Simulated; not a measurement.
# N6La3V2, PBE: a self-consistent calculation at fixed positions

Program: an electronic-structure code (development build), plane waves with its own PAW datasets. The cell is a slab in vacuum. It was generated, and needn't be a real material.

## Input

Lengths are in Å, energies in eV and positions fractional. Keys for the starting density, mixing and convergence are left out.

```yaml
crystal:
  lattice:
    - [3.858972, 0.0, 0.0]
    - [-0.083514, 3.705505, 0.0]
    - [0.0, 0.0, 22.532433]
  atoms:
    - { symbol: "N", position: [0.925846, 0.435716, 0.037935] }
    - { symbol: "N", position: [0.46954, 0.962372, 0.039773] }
    - { symbol: "N", position: [0.424954, 0.013371, 0.336777] }
    - { symbol: "N", position: [0.924967, 0.514134, 0.333506] }
    - { symbol: La, position: [0.427553, 0.551501, 0.413278] }
    - { symbol: V, position: [0.463456, 0.464605, 0.052691] }
    - { symbol: V, position: [0.9172, 0.051298, 0.318247] }
    - { symbol: "N", position: [0.448106, 0.493241, 0.138778] }
    - { symbol: "N", position: [0.937725, 0.028926, 0.236308] }
    - { symbol: La, position: [0.953476, 0.97964, 0.123734] }
    - { symbol: La, position: [0.445182, 0.506, 0.24864] }
kpoints:
  mp_grid: { grid: [5, 5, 1], shift: [0.5, 0.0, 0.0] }
magnetization:
  spin_polarized: false
scf:
  occupations: { method: fermi_dirac }
  lower_state_search: "off"
hamiltonian:
  pseudopotentials: { kind: paw }
  xc: pbe
basis:
  ecutwfc: 420
```

## Result

- Free energy: -26888.7464 eV per cell, -2444.4315 eV per atom (its zero depends on the PAW datasets)
- Energy extrapolated to zero smearing: -26888.6810 eV per cell
- Valence electrons: 89
- k-points at the start of the run: 13
- Spin: not polarised

Electrons near each atom are the smooth valence density's integral over a sphere (radii in Å: N 1.02, La 1.40, V 1.40). The spheres may overlap, only waves up to 11 Å⁻¹ are summed, and the values aren't ionic charges.

| Atom | Electrons |
|---|---|
| N 1 | 4.75 |
| N 2 | 4.82 |
| N 3 | 4.93 |
| N 4 | 5.02 |
| La 5 | 8.25 |
| V 6 | 13.56 |
| V 7 | 13.77 |
| N 8 | 4.83 |
| N 9 | 4.87 |
| La 10 | 8.33 |
| La 11 | 8.34 |

Long-wave Fourier components of the smooth valence density, as its integral over the cell times exp(-iG·r), in electrons:

| h k l | d, Å | Re | Im |
|---|---|---|---|
| 0 0 1 | 22.532 | 13.7 | -59.5 |
| 0 0 2 | 11.266 | -5.35 | -1.16 |
| 0 0 3 | 7.511 | 23.3 | -17.6 |
| 0 0 4 | 5.633 | -3.41 | -27.4 |
| 0 0 5 | 4.506 | -8.69 | -9.58 |
| 1 0 0 | 3.858 | -6.30 | 1.22 |
| 1 0 1 | 3.803 | -4.21 | -1.53 |
| 1 0 -1 | 3.803 | -8.99 | 0.60 |
| 0 0 6 | 3.755 | -0.01 | -5.81 |
| 0 1 0 | 3.705 | -5.08 | -3.98 |
| 0 1 1 | 3.656 | -9.14 | -4.11 |
| 0 1 -1 | 3.656 | -3.56 | -0.63 |
| 1 0 2 | 3.650 | -14.4 | 1.40 |
| 1 0 -2 | 3.650 | -10.9 | -9.98 |

This state isn't known to be the ground state.
